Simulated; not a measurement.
# KAsF6, r2SCAN: a self-consistent calculation at fixed positions

Program: an electronic-structure code (development build), plane waves with its own PAW datasets. The cell is strained, with displaced atoms. It was generated, and needn't be a real material. It carries a charge of -1 e.

## Input

Lengths are in Å, energies in eV and positions fractional. Keys for the starting density, mixing and convergence are left out.

```yaml
crystal:
  lattice:
    - [3.687436, 2.125986, 2.417247]
    - [-3.754339, 2.212278, 2.443131]
    - [0.041279, -4.263318, 2.364615]
  atoms:
    - { symbol: K, position: [0.484774, 0.529152, 0.508605], spin: 0.125 }
    - { symbol: As, position: [0.015611, 0.996347, 0.004516], spin: 0.125 }
    - { symbol: F, position: [0.198168, 0.146088, 0.883679], spin: 0.125 }
    - { symbol: F, position: [0.890032, 0.253542, 0.284228], spin: 0.125 }
    - { symbol: F, position: [0.192059, 0.903222, 0.280836], spin: 0.125 }
    - { symbol: F, position: [0.765398, 0.725836, 0.025606], spin: 0.125 }
    - { symbol: F, position: [0.067376, 0.726458, 0.74473], spin: 0.125 }
    - { symbol: F, position: [0.75014, 0.05314, 0.720468], spin: 0.125 }
kpoints:
  mp_grid: { grid: [4, 4, 4], shift: [0.0, 0.0, 0.0] }
magnetization:
  spin_polarized: true
scf:
  occupations: { method: fermi_dirac, width: 0.0826 }
hamiltonian:
  pseudopotentials: { kind: paw }
  xc: r2scan
basis:
  ecutwfc: 500
total_charge: -1.0
```

## Result

- Free energy: -11255.8321 eV per cell, -1406.9790 eV per atom (its zero depends on the PAW datasets)
- Energy extrapolated to zero smearing: -11255.8186 eV per cell
- Valence electrons: 67
- k-points at the start of the run: 36
- Spin: collinear
- Total spin moment of the cell: about 0.8 μB

Electrons near each atom are the smooth valence density's integral over a sphere (radii in Å: K 1.40, As 1.40, F 0.96). The spheres may overlap, only waves up to 11 Å⁻¹ are summed, and the values aren't ionic charges. The spin moments are the program's own, from other spheres that don't overlap.

| Atom | Electrons | Spin moment, μB |
|---|---|---|
| K 1 | 7.84 | 0.01 |
| As 2 | 19.66 | 0.04 |
| F 3 | 7.55 | 0.04 |
| F 4 | 6.76 | 0.12 |
| F 5 | 6.90 | 0.06 |
| F 6 | 6.88 | 0.07 |
| F 7 | 6.87 | 0.01 |
| F 8 | 6.81 | 0.06 |

Long-wave Fourier components of the smooth valence density, as the integral over the cell of the density times exp(-iG·r), in electrons:

| h k l | d, Å | Re | Im |
|---|---|---|---|
| 0 1 0 | 4.873 | 18.7 | 4.30 |
| 1 0 0 | 4.791 | 21.2 | 0.68 |
| 0 0 1 | 4.755 | 12.4 | 3.38 |
| 0 1 -1 | 3.752 | 19.3 | 0.38 |
| 1 -1 0 | 3.720 | 17.3 | -3.59 |
| 1 0 -1 | 3.678 | 17.6 | 1.18 |
| 1 1 0 | 3.177 | 18.2 | -3.03 |
| 0 1 1 | 3.137 | 12.7 | 4.02 |
| 1 0 1 | 3.136 | 15.2 | -0.13 |
| 1 1 -1 | 2.960 | 9.77 | 2.07 |
| 1 -1 1 | 2.948 | 14.6 | -3.20 |
| 1 -1 -1 | 2.912 | 16.0 | -8.30 |
| 0 2 0 | 2.437 | 2.45 | -6.89 |
| 1 1 1 | 2.408 | -16.7 | -8.17 |

This state isn't known to be the ground state.
